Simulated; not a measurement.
# Ba3As3Na3, PBE0: a self-consistent calculation at fixed positions

Program: an electronic-structure code (development build), plane waves with its own PAW datasets. The cell is a known structure type with other elements put in, then strained and with its atoms displaced. It was generated, and needn't be a real material.

## Input

Lengths are in Å, energies in eV and positions fractional. Keys for the starting density, mixing and convergence are left out.

```yaml
crystal:
  lattice:
    - [3.888107, 6.970419, -0.020173]
    - [-4.12859, 7.109262, 0.079995]
    - [-0.05899, 0.02034, 4.69358]
  atoms:
    - { symbol: Ba, position: [0.612912, 0.372657, 0.509577] }
    - { symbol: Ba, position: [0.398992, 0.035231, 0.458954] }
    - { symbol: Ba, position: [0.0282, 0.603227, 0.485006] }
    - { symbol: As, position: [0.331471, 0.333047, 0.975385] }
    - { symbol: As, position: [0.660142, 0.715839, 0.0582] }
    - { symbol: Na, position: [0.24012, 0.740613, 0.07447] }
    - { symbol: Na, position: [0.736533, 0.005721, 0.012007] }
    - { symbol: Na, position: [0.988847, 0.214788, 0.971886] }
    - { symbol: As, position: [0.976333, 0.04175, 0.449516] }
kpoints:
  mp_grid: { grid: [2, 2, 2], shift: [0, 0, 0] }
magnetization:
  spin_polarized: false
scf:
  occupations: { method: fermi_dirac, width: 0.1358 }
hamiltonian:
  pseudopotentials: { kind: paw }
  xc: pbe0
basis:
  ecutwfc: 420
```

## Result

The hybrid ran on the mesh above. Its free energy and density were then corrected to a 3×3×4 mesh, by adding the change that a PBE run showed between the two meshes.

- Free energy: -36898.6630 eV per cell, -4099.8514 eV per atom (its zero depends on the PAW datasets)
- Valence electrons: 102
- k-points at the start of the run: 8
- Spin: not polarised

Electrons near each atom are the smooth valence density's integral over a sphere (radii in Å: Ba 1.40, As 1.40, Na 1.40). The spheres may overlap, only waves up to 11 Å⁻¹ are summed, and the values aren't ionic charges.

| Atom | Electrons |
|---|---|
| Ba 1 | 7.42 |
| Ba 2 | 7.41 |
| Ba 3 | 7.37 |
| As 4 | 14.12 |
| As 5 | 14.01 |
| Na 6 | 8.31 |
| Na 7 | 8.41 |
| Na 8 | 8.37 |
| As 9 | 14.17 |

Long-wave Fourier components of the smooth valence density, as the integral over the cell of the density times exp(-iG·r), in electrons:

| h k l | d, Å | Re | Im |
|---|---|---|---|
| 0 1 0 | 7.067 | 9.10 | -4.78 |
| 1 1 0 | 7.037 | 2.18 | 5.24 |
| 1 0 0 | 6.862 | 2.94 | 1.40 |
| 0 0 1 | 4.692 | 16.5 | -11.1 |
| 1 2 0 | 4.110 | 17.8 | -10.4 |
| 1 -1 0 | 4.006 | 19.5 | 12.1 |
| 2 1 0 | 3.989 | 27.9 | -5.19 |
| 0 1 1 | 3.957 | 1.58 | -0.31 |
| 1 1 1 | 3.918 | -17.1 | -0.08 |
| 1 0 -1 | 3.905 | -14.9 | 0.06 |
| 1 1 -1 | 3.890 | -11.0 | 5.25 |
| 0 1 -1 | 3.863 | -17.3 | 9.14 |
| 1 0 1 | 3.842 | -11.0 | -1.65 |
| 0 2 0 | 3.534 | -7.34 | -6.68 |

This state isn't known to be the ground state.
